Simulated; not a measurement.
# PtSnFe, PBE0: a self-consistent calculation at fixed positions

Program: an electronic-structure code (development build), plane waves with its own PAW datasets. The cell is a known structure type with other elements put in, then strained and with its atoms displaced. It was generated, and needn't be a real material.

## Input

Lengths are in Å, energies in eV and positions fractional. Keys for the starting density, mixing and convergence are left out.

```yaml
crystal:
  lattice:
    - [-0.020852, 3.019654, 3.043451]
    - [2.986267, 0.01094, 3.011658]
    - [2.990385, 2.99198, 0.006822]
  atoms:
    - { symbol: Pt, position: [0.163892, 0.272741, 0.3526] }
    - { symbol: Sn, position: [0.013868, 0.02233, 0.006679] }
    - { symbol: Fe, position: [0.496442, 0.492815, 0.509684], spin: 4.0 }
kpoints:
  mp_grid: { grid: [3, 3, 3], shift: [0, 0, 0] }
magnetization:
  spin_polarized: true
scf:
  occupations: { method: cold, width: 0.0796 }
hamiltonian:
  pseudopotentials: { kind: paw }
  xc: pbe0
basis:
  ecutwfc: 420
```

## Result

The hybrid ran on the mesh above. Its free energy and density were then corrected to a 5×5×5 mesh, by adding the change that a PBE run showed between the two meshes.

- Free energy: -23029.0715 eV per cell, -7676.3572 eV per atom (its zero depends on the PAW datasets)
- Valence electrons: 48
- k-points at the start of the run: 14
- Spin: collinear
- Total spin moment of the cell: about 3.3 μB

Electrons near each atom are the smooth valence density's integral over a sphere (radii in Å: Pt 1.40, Sn 1.40, Fe 1.40). The spheres may overlap, only waves up to 11 Å⁻¹ are summed, and the values aren't ionic charges. The spin moments are the program's own, from other spheres that don't overlap.

| Atom | Electrons | Spin moment, μB |
|---|---|---|
| Pt 1 | 17.56 | 0.13 |
| Sn 2 | 12.68 | -0.04 |
| Fe 3 | 15.49 | 3.25 |

Long-wave Fourier components of the smooth valence density, as its integral over the cell times exp(-iG·r), in electrons:

| h k l | d, Å | Re | Im |
|---|---|---|---|
| 1 0 0 | 3.504 | 3.29 | -11.6 |
| 1 1 1 | 3.472 | -0.42 | 9.38 |
| 0 0 1 | 3.461 | -10.5 | -9.42 |
| 0 1 0 | 3.455 | -4.91 | -13.9 |
| 1 1 0 | 3.024 | 9.23 | -5.38 |
| 1 0 1 | 3.000 | 8.54 | -0.35 |
| 0 1 1 | 2.999 | 11.7 | 6.12 |
| 2 1 1 | 2.143 | 21.2 | 0.32 |
| 1 0 -1 | 2.138 | 17.3 | 7.04 |
| 1 -1 0 | 2.127 | 20.0 | 4.55 |
| 1 2 1 | 2.120 | 20.5 | -4.43 |
| 0 1 -1 | 2.116 | 20.4 | 3.75 |
| 1 1 2 | 2.115 | 18.4 | -7.59 |
| 2 1 0 | 1.832 | -7.68 | 0.95 |

This state isn't known to be the ground state.
